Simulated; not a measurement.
# Cs2H6Co6, a composed functional: a self-consistent calculation at fixed positions

Program: an electronic-structure code (development build), plane waves with its own PAW datasets. The cell is a known structure type with other elements put in, at an estimated volume. It was generated, and needn't be a real material.

## Input

Lengths are in Å, energies in eV and positions fractional. Keys for the starting density, mixing and convergence are left out.

```yaml
crystal:
  lattice:
    - [0.0, 5.079168, 5.079168]
    - [5.079168, 0.0, 5.079168]
    - [5.079168, 5.079168, 0.0]
  atoms:
    - { symbol: Cs, position: [0.25, 0.25, 0.25] }
    - { symbol: Cs, position: [0.75, 0.75, 0.75] }
    - { symbol: H, position: [0.7565, 0.2435, 0.2435] }
    - { symbol: H, position: [0.2435, 0.7565, 0.2435] }
    - { symbol: H, position: [0.2435, 0.7565, 0.7565] }
    - { symbol: H, position: [0.7565, 0.2435, 0.7565] }
    - { symbol: H, position: [0.2435, 0.2435, 0.7565] }
    - { symbol: H, position: [0.7565, 0.7565, 0.2435] }
    - { symbol: Co, position: [0.8726, 0.1274, 0.1274] }
    - { symbol: Co, position: [0.1274, 0.8726, 0.1274] }
    - { symbol: Co, position: [0.1274, 0.8726, 0.8726] }
    - { symbol: Co, position: [0.8726, 0.1274, 0.8726] }
    - { symbol: Co, position: [0.1274, 0.1274, 0.8726] }
    - { symbol: Co, position: [0.8726, 0.8726, 0.1274] }
kpoints:
  mp_grid: { grid: [3, 3, 3], shift: [0.0, 0.0, 0.0] }
magnetization:
  spin_polarized: false
scf:
  occupations: { method: fermi_dirac }
  lower_state_search: "off"
hamiltonian:
  pseudopotentials: { kind: paw }
  xc: { exchange: slater, correlation: lyp }
basis:
  ecutwfc: 420
```

## Result

- Free energy: -41136.1402 eV per cell, -2938.2957 eV per atom (its zero depends on the PAW datasets)
- Energy extrapolated to zero smearing: -41135.8447 eV per cell
- Valence electrons: 126
- k-points at the start of the run: 4
- Spin: not polarised

Electrons near each atom are the smooth valence density's integral over a sphere (radii in Å: Cs 1.40, H 0.66, Co 1.39). The spheres may overlap, only waves up to 11 Å⁻¹ are summed, and the values aren't ionic charges.

| Atom | Electrons |
|---|---|
| Cs 1 | 6.64 |
| Cs 2 | 6.64 |
| H 3 | 1.00 |
| H 4 | 1.00 |
| H 5 | 1.00 |
| H 6 | 1.00 |
| H 7 | 1.00 |
| H 8 | 1.00 |
| Co 9 | 20.72 |
| Co 10 | 20.72 |
| Co 11 | 20.72 |
| Co 12 | 20.72 |
| Co 13 | 20.72 |
| Co 14 | 20.72 |

Long-wave Fourier components of the smooth valence density, as its integral over the cell times exp(-iG·r), in electrons:

| h k l | d, Å | Re | Im |
|---|---|---|---|
| 0 0 1 | 5.865 | 65.3 | 0.00 |
| 0 1 0 | 5.865 | 65.3 | 0.00 |
| 1 0 0 | 5.865 | 65.3 | 0.00 |
| 1 1 1 | 5.865 | 65.3 | 0.00 |
| 0 1 1 | 5.079 | 49.8 | 0.00 |
| 1 0 1 | 5.079 | 49.8 | 0.00 |
| 1 1 0 | 5.079 | 49.8 | 0.00 |
| 0 1 -1 | 3.591 | 32.3 | 0.00 |
| 1 0 -1 | 3.591 | 32.3 | 0.00 |
| 1 1 2 | 3.591 | 32.3 | 0.00 |
| 1 2 1 | 3.591 | 32.3 | 0.00 |
| 1 -1 0 | 3.591 | 32.3 | 0.00 |
| 2 1 1 | 3.591 | 32.3 | 0.00 |
| 0 1 2 | 3.063 | 16.7 | 0.00 |

This state isn't known to be the ground state.
